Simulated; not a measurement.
# P2I4, a composed functional: a self-consistent calculation at fixed positions

Program: an electronic-structure code (development build), plane waves with its own PAW datasets. The cell is a slab in vacuum. It was generated, and needn't be a real material.

## Input

Lengths are in Å, energies in eV and positions fractional. Keys for the starting density, mixing and convergence are left out.

```yaml
crystal:
  lattice:
    - [7.595891, 0.0, 0.0]
    - [1.250186, 4.393665, 0.0]
    - [0.0, 0.0, 21.58485532]
  atoms:
    - { symbol: P, position: [0.020206, 0.742603, 0.53860205] }
    - { symbol: P, position: [0.070172, 0.445121, 0.45946307] }
    - { symbol: I, position: [0.750151, 0.613884, 0.57171698] }
    - { symbol: I, position: [0.362445, 0.585382, 0.41668387] }
    - { symbol: I, position: [0.27539, 0.311919, 0.60620538] }
    - { symbol: I, position: [0.82881, 0.899285, 0.39379463] }
kpoints:
  mp_grid: { grid: [3, 4, 1], shift: [0.5, 0.5, 0.0] }
magnetization:
  spin_polarized: false
scf:
  occupations: { method: fermi_dirac }
  lower_state_search: "off"
hamiltonian:
  pseudopotentials: { kind: paw }
  xc: { exchange: { b88: 0.41, slater: 0.59 }, correlation: lyp }
efield:
  axis: 3
  dipole_correction: true
basis:
  ecutwfc: 420
```

## Result

- Free energy: -31018.4973 eV per cell, -5169.7496 eV per atom (its zero depends on the PAW datasets)
- Energy extrapolated to zero smearing: -31018.4966 eV per cell
- Valence electrons: 78
- k-points at the start of the run: 6
- Spin: not polarised

Electrons near each atom are the smooth valence density's integral over a sphere (radii in Å: P 1.39, I 1.40). The spheres may overlap, only waves up to 11 Å⁻¹ are summed, and the values aren't ionic charges.

| Atom | Electrons |
|---|---|
| P 1 | 4.46 |
| P 2 | 4.27 |
| I 3 | 15.08 |
| I 4 | 14.99 |
| I 5 | 14.98 |
| I 6 | 14.97 |

Long-wave Fourier components of the smooth valence density, as its integral over the cell times exp(-iG·r), in electrons:

| h k l | d, Å | Re | Im |
|---|---|---|---|
| 0 0 1 | 21.585 | -65.5 | -1.15 |
| 0 0 2 | 10.792 | 33.7 | 1.44 |
| 1 0 0 | 7.306 | 2.72 | -0.34 |
| 0 0 3 | 7.195 | 3.43 | -0.49 |
| 1 0 1 | 6.920 | 2.22 | -1.14 |
| 1 0 -1 | 6.920 | -7.46 | 0.79 |
| 1 0 2 | 6.050 | -2.42 | 2.03 |
| 1 0 -2 | 6.050 | 7.43 | 0.67 |
| 0 0 4 | 5.396 | -31.6 | -1.39 |
| 1 0 3 | 5.126 | -3.92 | -1.19 |
| 1 0 -3 | 5.126 | -1.51 | -3.51 |
| 0 1 0 | 4.394 | -18.2 | 12.7 |
| 1 0 4 | 4.341 | 14.2 | -1.30 |
| 1 0 -4 | 4.341 | -7.32 | 6.10 |

This state isn't known to be the ground state.
